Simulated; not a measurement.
# Sr2Cl2O4, PBE: a self-consistent calculation at fixed positions

Program: an electronic-structure code (development build), plane waves with its own PAW datasets. The cell is a known structure type with other elements put in, then strained and with its atoms displaced. It was generated, and needn't be a real material.

## Input

Lengths are in Å, energies in eV and positions fractional. Keys for the starting density, mixing and convergence are left out.

```yaml
crystal:
  lattice:
    - [3.886304, -0.091392, -0.082105]
    - [2.151943, -8.599888, -0.111863]
    - [0.089763, -0.033886, -4.034341]
  atoms:
    - { symbol: Sr, position: [0.312816, 0.344474, 0.754039] }
    - { symbol: Sr, position: [0.667403, 0.659334, 0.248658] }
    - { symbol: Cl, position: [0.067957, 0.872215, 0.753845] }
    - { symbol: Cl, position: [0.932315, 0.11932, 0.247195] }
    - { symbol: O, position: [0.966458, 0.099996, 0.761181] }
    - { symbol: O, position: [0.064542, 0.884765, 0.243704] }
    - { symbol: O, position: [0.188661, 0.639393, 0.738689] }
    - { symbol: O, position: [0.798217, 0.360205, 0.240315] }
kpoints:
  mp_grid: { grid: [5, 2, 5], shift: [0.0, 0.5, 0.0] }
magnetization:
  spin_polarized: false
scf:
  occupations: { method: fermi_dirac }
  lower_state_search: "off"
hamiltonian:
  pseudopotentials: { kind: paw }
  xc: pbe
basis:
  ecutwfc: 420
```

## Result

- Free energy: -11514.2697 eV per cell, -1439.2837 eV per atom (its zero depends on the PAW datasets)
- Energy extrapolated to zero smearing: -11514.2406 eV per cell
- Valence electrons: 58
- k-points at the start of the run: 25
- Spin: not polarised

Electrons near each atom are the smooth valence density's integral over a sphere (radii in Å: Sr 1.40, Cl 1.28, O 0.95). The spheres may overlap, only waves up to 11 Å⁻¹ are summed, and the values aren't ionic charges.

| Atom | Electrons |
|---|---|
| Sr 1 | 7.99 |
| Sr 2 | 8.01 |
| Cl 3 | 6.37 |
| Cl 4 | 6.30 |
| O 5 | 5.56 |
| O 6 | 5.56 |
| O 7 | 5.56 |
| O 8 | 5.54 |

Long-wave Fourier components of the smooth valence density, as its integral over the cell times exp(-iG·r), in electrons:

| h k l | d, Å | Re | Im |
|---|---|---|---|
| 0 1 0 | 8.546 | 1.05 | 0.78 |
| 0 2 0 | 4.273 | -4.58 | 0.33 |
| 0 0 1 | 4.031 | 0.88 | -0.06 |
| 1 1 0 | 3.823 | 16.7 | -0.34 |
| 1 0 0 | 3.746 | 15.4 | -1.10 |
| 0 1 1 | 3.667 | 2.45 | -0.64 |
| 0 1 -1 | 3.625 | -1.53 | -0.64 |
| 1 2 0 | 3.280 | 8.54 | 0.14 |
| 1 -1 0 | 3.139 | 8.31 | -0.42 |
| 0 2 1 | 2.955 | 2.35 | 1.27 |
| 0 2 -1 | 2.910 | -2.35 | -0.14 |
| 0 3 0 | 2.849 | 7.91 | -1.20 |
| 1 1 1 | 2.839 | -13.6 | -1.42 |
| 1 0 1 | 2.797 | 16.1 | 1.48 |

This state isn't known to be the ground state.
